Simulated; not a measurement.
# Se2Cu3Cl2O6, r2SCAN: a self-consistent calculation at fixed positions

Program: an electronic-structure code (development build), plane waves with its own PAW datasets. The cell is a slab in vacuum. It was generated, and needn't be a real material.

## Input

Lengths are in Å, energies in eV and positions fractional. Keys for the starting density, mixing and convergence are left out.

```yaml
crystal:
  lattice:
    - [7.815403, 0.0, 0.0]
    - [-0.238539, -5.204164, 0.0]
    - [0.0, 0.0, 20.82922392]
  atoms:
    - { symbol: Se, position: [0.308204, 0.938795, 0.44645898] }
    - { symbol: Se, position: [0.74516, 0.186934, 0.4080805] }
    - { symbol: Cu, position: [0.177063, 0.269646, 0.53302304] }
    - { symbol: Cu, position: [0.412229, 0.741043, 0.59191951] }
    - { symbol: Cu, position: [0.886633, 0.7141, 0.48833787] }
    - { symbol: Cl, position: [0.566448, 0.496678, 0.51838058] }
    - { symbol: Cl, position: [0.843331, 0.989182, 0.56050653] }
    - { symbol: O, position: [0.332382, 0.960301, 0.52396683] }
    - { symbol: O, position: [0.907927, 0.931063, 0.41843914] }
    - { symbol: O, position: [0.06346, 0.537711, 0.55418325] }
    - { symbol: O, position: [0.216803, 0.1844, 0.45115318] }
    - { symbol: O, position: [0.933523, 0.426053, 0.42197346] }
    - { symbol: O, position: [0.189378, 0.707575, 0.43626089] }
kpoints:
  mp_grid: { grid: [3, 4, 1], shift: [0.0, 0.5, 0.0] }
magnetization:
  spin_polarized: false
scf:
  occupations: { method: fermi_dirac, width: 0.0166 }
  lower_state_search: "off"
hamiltonian:
  pseudopotentials: { kind: paw }
  xc: r2scan
efield:
  axis: 3
  dipole_correction: true
basis:
  ecutwfc: 500
```

## Result

- Free energy: -36411.5404 eV per cell, -2800.8877 eV per atom (its zero depends on the PAW datasets)
- Energy extrapolated to zero smearing: -36411.5344 eV per cell
- Valence electrons: 139
- k-points at the start of the run: 6
- Spin: not polarised

Electrons near each atom are the smooth valence density's integral over a sphere (radii in Å: Se 1.40, Cu 1.40, Cl 1.28, O 0.95). The spheres may overlap, only waves up to 11 Å⁻¹ are summed, and the values aren't ionic charges.

| Atom | Electrons |
|---|---|
| Se 1 | 18.92 |
| Se 2 | 15.00 |
| Cu 3 | 19.22 |
| Cu 4 | 18.18 |
| Cu 5 | 18.78 |
| Cl 6 | 6.16 |
| Cl 7 | 6.24 |
| O 8 | 5.91 |
| O 9 | 5.53 |
| O 10 | 5.50 |
| O 11 | 6.11 |
| O 12 | 5.45 |
| O 13 | 5.98 |

Long-wave Fourier components of the smooth valence density, as its integral over the cell times exp(-iG·r), in electrons:

| h k l | d, Å | Re | Im |
|---|---|---|---|
| 0 0 1 | 20.829 | -128 | -4.72 |
| 0 0 2 | 10.415 | 97.5 | 7.88 |
| 1 0 0 | 7.807 | 14.5 | -17.7 |
| 1 0 1 | 7.311 | -4.29 | 7.93 |
| 1 0 -1 | 7.311 | -25.6 | 27.4 |
| 0 0 3 | 6.943 | -57.3 | -8.55 |
| 1 0 2 | 6.247 | -1.23 | -1.23 |
| 1 0 -2 | 6.247 | 33.4 | -33.0 |
| 0 0 4 | 5.207 | 18.2 | 6.71 |
| 0 1 0 | 5.204 | 11.6 | 12.3 |
| 1 0 3 | 5.188 | 0.77 | -1.19 |
| 1 0 -3 | 5.188 | -34.6 | 31.5 |
| 0 1 1 | 5.049 | -19.9 | -18.6 |
| 0 1 -1 | 5.049 | -0.14 | -3.90 |

This state isn't known to be the ground state.
